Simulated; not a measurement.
# Ru2Sb, PBE with spin-orbit coupling: a self-consistent calculation at fixed positions

Program: an electronic-structure code (development build), plane waves with its own PAW datasets. The cell is a known structure type with other elements put in, at an estimated volume. It was generated, and needn't be a real material.

## Input

Lengths are in Å, energies in eV and positions fractional. Keys for the starting density, mixing and convergence are left out.

```yaml
crystal:
  lattice:
    - [0.0, 3.001792, 3.001792]
    - [3.001792, 0.0, 3.001792]
    - [3.001792, 3.001792, 0.0]
  atoms:
    - { symbol: Ru, position: [0.25, 0.25, 0.25], spin: 2, spin_axis: [0.70711, 0.70711, 0.0] }
    - { symbol: Ru, position: [0.75, 0.75, 0.75], spin: 2, spin_axis: [0.70711, 0.70711, 0.0] }
    - { symbol: Sb, position: [0.0, 0.0, 0.0] }
kpoints:
  mp_grid: { grid: [5, 5, 5], shift: [0.0, 0.0, 0.0] }
magnetization:
  noncollinear: true
  spin_orbit: true
scf:
  occupations: { method: fermi_dirac, width: 0.0287 }
hamiltonian:
  pseudopotentials: { kind: paw_fr }
  xc: pbe
basis:
  ecutwfc: 420
```

## Result

- Free energy: -18246.0797 eV per cell, -6082.0266 eV per atom (its zero depends on the PAW datasets)
- Energy extrapolated to zero smearing: -18246.0732 eV per cell
- Valence electrons: 47
- k-points at the start of the run: 27
- Spin: spinor wavefunctions
- Total spin moment of the cell: about (0.4, 0.4, 0.0) μB

Electrons near each atom are the smooth valence density's integral over a sphere (radii in Å: Ru 1.40, Sb 1.40). The spheres may overlap, only waves up to 11 Å⁻¹ are summed, and the values aren't ionic charges. The spin moments are the program's own, under a smooth weight round each atom that overlaps its neighbours', so an atom can show some of a neighbour's spin and they needn't add up to the total.

| Atom | Electrons | Spin moment (x, y, z), μB |
|---|---|---|
| Ru 1 | 15.23 | 0.16, 0.16, 0.00 |
| Ru 2 | 15.23 | 0.16, 0.16, 0.00 |
| Sb 3 | 13.68 | 0.01, 0.01, 0.00 |

Long-wave Fourier components of the smooth valence density, as its integral over the cell times exp(-iG·r), in electrons:

| h k l | d, Å | Re | Im |
|---|---|---|---|
| 0 0 1 | 3.466 | 9.86 | 0.00 |
| 0 1 0 | 3.466 | 9.86 | 0.00 |
| 1 0 0 | 3.466 | 9.86 | 0.00 |
| 1 1 1 | 3.466 | 9.86 | 0.00 |
| 0 1 1 | 3.002 | -10.4 | 0.00 |
| 1 0 1 | 3.002 | -10.4 | 0.00 |
| 1 1 0 | 3.002 | -10.4 | 0.00 |
| 0 1 -1 | 2.123 | 19.0 | 0.00 |
| 1 0 -1 | 2.123 | 19.0 | 0.00 |
| 1 1 2 | 2.123 | 19.0 | 0.00 |
| 1 2 1 | 2.123 | 19.0 | 0.00 |
| 1 -1 0 | 2.123 | 19.0 | 0.00 |
| 2 1 1 | 2.123 | 19.0 | 0.00 |
| 0 1 2 | 1.810 | 5.07 | 0.00 |

This state isn't known to be the ground state.
